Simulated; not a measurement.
# In2Sb4S8Br2, r2SCAN: a self-consistent calculation at fixed positions

Program: an electronic-structure code (development build), plane waves with its own PAW datasets. The cell is strained, with displaced atoms. It was generated, and needn't be a real material.

## Input

Lengths are in Å, energies in eV and positions fractional. Keys for the starting density, mixing and convergence are left out.

```yaml
crystal:
  lattice:
    - [0.013365, 3.790301, 0.138702]
    - [9.542075, -1.860282, 0.036722]
    - [-4.276835, 1.514576, -9.754564]
  atoms:
    - { symbol: In, position: [0.342339, 0.141543, 0.451412] }
    - { symbol: In, position: [0.646436, 0.895107, 0.568182] }
    - { symbol: Sb, position: [0.088945, 0.32134, 0.210329] }
    - { symbol: Sb, position: [0.915377, 0.67879, 0.788399] }
    - { symbol: Sb, position: [0.679073, 0.298461, 0.884777] }
    - { symbol: Sb, position: [0.253048, 0.682367, 0.09663] }
    - { symbol: S, position: [0.262283, 0.083587, 0.667595] }
    - { symbol: S, position: [0.780332, 0.933749, 0.347124] }
    - { symbol: S, position: [0.339623, 0.484346, 0.869302] }
    - { symbol: S, position: [0.717213, 0.488603, 0.135845] }
    - { symbol: S, position: [0.070884, 0.202517, 0.962976] }
    - { symbol: S, position: [0.848566, 0.819251, 0.022948] }
    - { symbol: S, position: [0.403072, 0.112782, 0.225933] }
    - { symbol: S, position: [0.494567, 0.863184, 0.786783] }
    - { symbol: Br, position: [0.913305, 0.324139, 0.542374] }
    - { symbol: Br, position: [0.091735, 0.68534, 0.472987] }
kpoints:
  mp_grid: { grid: [5, 2, 2], shift: [0.0, 0.5, 0.0] }
magnetization:
  spin_polarized: false
scf:
  occupations: { method: fermi_dirac, width: 0.0442 }
hamiltonian:
  pseudopotentials: { kind: paw }
  xc: r2scan
basis:
  ecutwfc: 500
```

## Result

- Free energy: -50056.2113 eV per cell, -3128.5132 eV per atom (its zero depends on the PAW datasets)
- Energy extrapolated to zero smearing: -50056.2113 eV per cell
- Valence electrons: 148
- k-points at the start of the run: 10
- Spin: not polarised

Electrons near each atom are the smooth valence density's integral over a sphere (radii in Å: In 1.40, Sb 1.40, S 1.32, Br 1.40). The spheres may overlap, only waves up to 11 Å⁻¹ are summed, and the values aren't ionic charges.

| Atom | Electrons |
|---|---|
| In 1 | 11.69 |
| In 2 | 11.58 |
| Sb 3 | 12.95 |
| Sb 4 | 13.07 |
| Sb 5 | 13.24 |
| Sb 6 | 13.01 |
| S 7 | 5.49 |
| S 8 | 5.37 |
| S 9 | 5.50 |
| S 10 | 5.42 |
| S 11 | 5.63 |
| S 12 | 5.45 |
| S 13 | 5.35 |
| S 14 | 5.36 |
| Br 15 | 6.29 |
| Br 16 | 6.19 |

Long-wave Fourier components of the smooth valence density, as its integral over the cell times exp(-iG·r), in electrons:

| h k l | d, Å | Re | Im |
|---|---|---|---|
| 0 0 1 | 9.756 | 8.11 | 3.80 |
| 0 1 0 | 8.709 | 0.44 | -3.49 |
| 0 1 -1 | 8.441 | -15.4 | 0.60 |
| 0 1 1 | 5.476 | -36.9 | 2.91 |
| 0 1 -2 | 5.278 | -5.66 | 0.77 |
| 0 0 2 | 4.878 | 4.02 | -0.39 |
| 0 2 -1 | 4.771 | -12.4 | 3.26 |
| 0 2 0 | 4.354 | -28.9 | -0.12 |
| 0 2 -2 | 4.220 | -6.95 | 3.18 |
| 1 0 0 | 3.724 | 6.10 | -2.06 |
| 0 1 2 | 3.663 | 20.4 | 0.61 |
| 1 -1 1 | 3.659 | 9.76 | -1.48 |
| 1 -1 0 | 3.639 | -9.82 | -2.09 |
| 0 1 -3 | 3.563 | -14.6 | 2.02 |

This state isn't known to be the ground state.
